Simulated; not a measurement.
# Na6Al2P4, PBE: a self-consistent calculation at fixed positions

Program: an electronic-structure code (development build), plane waves with its own PAW datasets. The cell is a crystal's, with a point defect. It was generated, and needn't be a real material.

## Input

Lengths are in Å, energies in eV and positions fractional. Keys for the starting density, mixing and convergence are left out.

```yaml
crystal:
  lattice:
    - [0.061174, -0.278298, 5.78757]
    - [6.584622, -0.360795, 0.06818]
    - [2.910304, 6.423847, -3.161807]
  atoms:
    - { symbol: Na, position: [0.249561, 0.50548, 0.991853] }
    - { symbol: Na, position: [0.748223, 0.501681, 0.002642] }
    - { symbol: Al, position: [0.251516, 0.014091, 0.003394] }
    - { symbol: Na, position: [0.748468, 0.985824, 0.012062] }
    - { symbol: P, position: [0.099973, 0.09791, 0.215169] }
    - { symbol: P, position: [0.87985, 0.924224, 0.788536] }
    - { symbol: P, position: [0.391391, 0.285066, 0.807853] }
    - { symbol: P, position: [0.570168, 0.702377, 0.186286] }
    - { symbol: Na, position: [0.300087, 0.995253, 0.619124] }
    - { symbol: Al, position: [0.678529, 0.006918, 0.380448] }
    - { symbol: Na, position: [0.207179, 0.605889, 0.401912] }
    - { symbol: Na, position: [0.813619, 0.376231, 0.611888] }
kpoints:
  mp_grid: { grid: [4, 3, 3], shift: [0.5, 0.0, 0.5] }
magnetization:
  spin_polarized: false
scf:
  occupations: { method: fermi_dirac }
  lower_state_search: "off"
hamiltonian:
  pseudopotentials: { kind: paw }
  xc: pbe
basis:
  ecutwfc: 420
```

## Result

- Free energy: -13017.1192 eV per cell, -1084.7599 eV per atom (its zero depends on the PAW datasets)
- Energy extrapolated to zero smearing: -13017.0810 eV per cell
- Valence electrons: 80
- k-points at the start of the run: 18
- Spin: not polarised

Electrons near each atom are the smooth valence density's integral over a sphere (radii in Å: Na 1.40, Al 1.40, P 1.39). The spheres may overlap, only waves up to 11 Å⁻¹ are summed, and the values aren't ionic charges.

| Atom | Electrons |
|---|---|
| Na 1 | 8.47 |
| Na 2 | 8.42 |
| Al 3 | 2.58 |
| Na 4 | 9.09 |
| P 5 | 4.50 |
| P 6 | 4.55 |
| P 7 | 4.58 |
| P 8 | 4.58 |
| Na 9 | 8.39 |
| Al 10 | 1.68 |
| Na 11 | 8.26 |
| Na 12 | 8.31 |

Long-wave Fourier components of the smooth valence density, as the integral over the cell of the density times exp(-iG·r), in electrons:

| h k l | d, Å | Re | Im |
|---|---|---|---|
| 0 0 1 | 6.415 | 11.3 | 4.46 |
| 0 1 0 | 6.109 | -3.35 | -0.26 |
| 0 1 1 | 5.598 | 6.35 | 4.85 |
| 1 0 -1 | 5.454 | -0.23 | 11.4 |
| 1 0 0 | 5.087 | 1.24 | -0.61 |
| 1 1 0 | 4.359 | 2.56 | -0.16 |
| 1 -1 -1 | 4.302 | 3.10 | 11.7 |
| 1 1 -1 | 3.869 | -6.55 | 11.9 |
| 0 1 -1 | 3.772 | -11.2 | -2.83 |
| 1 0 -2 | 3.599 | -7.56 | 3.67 |
| 1 -1 0 | 3.575 | -5.72 | 2.67 |
| 1 -1 -2 | 3.571 | 1.91 | 2.66 |
| 0 1 2 | 3.418 | -17.7 | -5.89 |
| 1 1 1 | 3.389 | 1.18 | 8.49 |

This state isn't known to be the ground state.
